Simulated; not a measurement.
# Sn2Rb4Zn7, r2SCAN: a self-consistent calculation at fixed positions

Program: an electronic-structure code (development build), plane waves with its own PAW datasets. The cell is a known structure type with other elements put in, at an estimated volume. It was generated, and needn't be a real material.

## Input

Lengths are in Å, energies in eV and positions fractional. Keys for the starting density, mixing and convergence are left out.

```yaml
crystal:
  lattice:
    - [6.553986, 0.0, 0.0]
    - [-3.276993, 5.675919, 0.0]
    - [-3.276993, 1.891973, 9.344484]
  atoms:
    - { symbol: Sn, position: [0.4507, 0.5493, 0.3521] }
    - { symbol: Sn, position: [0.5493, 0.4507, 0.6479] }
    - { symbol: Rb, position: [0.8122, 0.1878, 0.4366] }
    - { symbol: Rb, position: [0.1878, 0.8122, 0.5634] }
    - { symbol: Zn, position: [0.0, 0.0, 0.0] }
    - { symbol: Zn, position: [0.7867, 0.2133, 0.7688] }
    - { symbol: Zn, position: [0.7867, 0.8046, 0.7688] }
    - { symbol: Zn, position: [0.1954, 0.2133, 0.7688] }
    - { symbol: Zn, position: [0.2133, 0.7867, 0.2312] }
    - { symbol: Zn, position: [0.8046, 0.7867, 0.2312] }
    - { symbol: Zn, position: [0.2133, 0.1954, 0.2312] }
    - { symbol: Rb, position: [0.6848, 0.3152, 0.0544] }
    - { symbol: Rb, position: [0.3152, 0.6848, 0.9456] }
kpoints:
  mp_grid: { grid: [3, 3, 2], shift: [0.5, 0.5, 0.5] }
magnetization:
  spin_polarized: false
scf:
  occupations: { method: gaussian, width: 0.1587 }
  lower_state_search: "off"
hamiltonian:
  pseudopotentials: { kind: paw }
  xc: r2scan
basis:
  ecutwfc: 500
```

## Result

- Free energy: -48468.5571 eV per cell, -3728.3505 eV per atom (its zero depends on the PAW datasets)
- Energy extrapolated to zero smearing: -48468.5233 eV per cell
- Valence electrons: 148
- k-points at the start of the run: 6
- Spin: not polarised

Electrons near each atom are the smooth valence density's integral over a sphere (radii in Å: Sn 1.40, Rb 1.40, Zn 1.40). The spheres may overlap, only waves up to 11 Å⁻¹ are summed, and the values aren't ionic charges.

| Atom | Electrons |
|---|---|
| Sn 1 | 12.50 |
| Sn 2 | 12.50 |
| Rb 3 | 7.48 |
| Rb 4 | 7.48 |
| Zn 5 | 11.26 |
| Zn 6 | 11.25 |
| Zn 7 | 11.24 |
| Zn 8 | 11.24 |
| Zn 9 | 11.25 |
| Zn 10 | 11.24 |
| Zn 11 | 11.24 |
| Rb 12 | 7.49 |
| Rb 13 | 7.49 |

Long-wave Fourier components of the smooth valence density, as its integral over the cell times exp(-iG·r), in electrons:

| h k l | d, Å | Re | Im |
|---|---|---|---|
| 0 0 1 | 9.345 | 4.32 | 0.00 |
| 0 1 0 | 5.563 | 5.13 | 0.00 |
| 1 0 0 | 5.563 | 5.13 | 0.00 |
| 1 -1 -1 | 5.563 | 5.15 | 0.00 |
| 0 1 1 | 5.261 | 33.8 | 0.00 |
| 1 0 -1 | 5.261 | 33.8 | 0.00 |
| 1 -1 0 | 5.261 | 33.7 | 0.00 |
| 0 0 2 | 4.672 | -37.3 | 0.00 |
| 0 1 -1 | 4.411 | -1.81 | 0.00 |
| 1 0 1 | 4.411 | -1.81 | 0.00 |
| 1 -1 -2 | 4.411 | -1.79 | 0.00 |
| 0 1 2 | 3.989 | -0.72 | 0.00 |
| 1 0 -2 | 3.989 | -0.72 | 0.00 |
| 1 -1 1 | 3.989 | -0.73 | 0.00 |

This state isn't known to be the ground state.
